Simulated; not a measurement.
# Sn2Er2Au2, PBE +U: a self-consistent calculation at fixed positions

Program: an electronic-structure code (development build), plane waves with its own PAW datasets. The cell is a known structure type with other elements put in, at an estimated volume. It was generated, and needn't be a real material.

## Input

Lengths are in Å, energies in eV and positions fractional. Keys for the starting density, mixing and convergence are left out.

```yaml
crystal:
  lattice:
    - [0.0, 3.32123462, 3.32123462]
    - [3.32123462, 0.0, 3.32123462]
    - [6.64246924, 6.64246924, 0.0]
  atoms:
    - { symbol: Sn, position: [0.0, 0.0, 0.0] }
    - { symbol: Sn, position: [0.0, 0.0, 0.5] }
    - { symbol: Er, position: [0.5, 0.5, 0.25], spin: 3.0 }
    - { symbol: Er, position: [0.5, 0.5, 0.75], spin: -3.0 }
    - { symbol: Au, position: [0.25, 0.25, 0.125] }
    - { symbol: Au, position: [0.25, 0.25, 0.625] }
kpoints:
  mp_grid: { grid: [5, 5, 3], shift: [0.0, 0.0, 0.5] }
magnetization:
  spin_polarized: true
scf:
  occupations: { method: fermi_dirac, width: 0.0358 }
hamiltonian:
  pseudopotentials: { kind: paw }
  xc: pbe
  hubbard:
    projectors: all-electron-ortho-atomic
    sites: [{ species: Er, l: f, u_eff: 4.71 }]
basis:
  ecutwfc: 420
```

## Result

- Free energy: -62524.9872 eV per cell, -10420.8312 eV per atom (its zero depends on the PAW datasets)
- Energy extrapolated to zero smearing: -62524.9807 eV per cell
- Valence electrons: 110
- k-points at the start of the run: 38 (the crystal's symmetry wasn't imposed)
- Spin: collinear
- Total spin moment of the cell: about 0.0 μB

Electrons near each atom are the smooth valence density's integral over a sphere (radii in Å: Sn 1.40, Er 1.40, Au 1.40). The spheres may overlap, only waves up to 11 Å⁻¹ are summed, and the values aren't ionic charges. The spin moments are the program's own, from other spheres that don't overlap.

| Atom | Electrons | Spin moment, μB |
|---|---|---|
| Sn 1 | 12.32 | 0.00 |
| Sn 2 | 12.32 | 0.00 |
| Er 3 | 19.86 | 2.95 |
| Er 4 | 19.86 | -2.95 |
| Au 5 | 18.04 | 0.00 |
| Au 6 | 18.04 | 0.00 |

Long-wave Fourier components of the smooth valence density, as its integral over the cell times exp(-iG·r), in electrons:

| h k l | d, Å | Re | Im |
|---|---|---|---|
| 0 0 2 | 3.835 | -13.3 | -28.0 |
| 0 1 0 | 3.835 | -13.3 | -28.0 |
| 1 0 0 | 3.835 | -13.3 | -28.0 |
| 1 1 2 | 3.835 | -13.3 | 28.0 |
| 0 1 2 | 3.321 | 22.9 | 0.00 |
| 1 0 2 | 3.321 | 22.9 | 0.00 |
| 1 1 0 | 3.321 | 22.9 | 0.00 |
| 0 1 -2 | 2.349 | 54.2 | 0.00 |
| 1 0 -2 | 2.349 | 54.2 | 0.00 |
| 1 1 4 | 2.349 | 54.2 | 0.00 |
| 1 2 2 | 2.349 | 54.2 | 0.00 |
| 1 -1 0 | 2.349 | 54.2 | 0.00 |
| 2 1 2 | 2.349 | 54.2 | 0.00 |
| 0 1 4 | 2.003 | -9.85 | 13.8 |

This state isn't known to be the ground state. An open f shell has many self-consistent states, and a run often ends in a higher one.
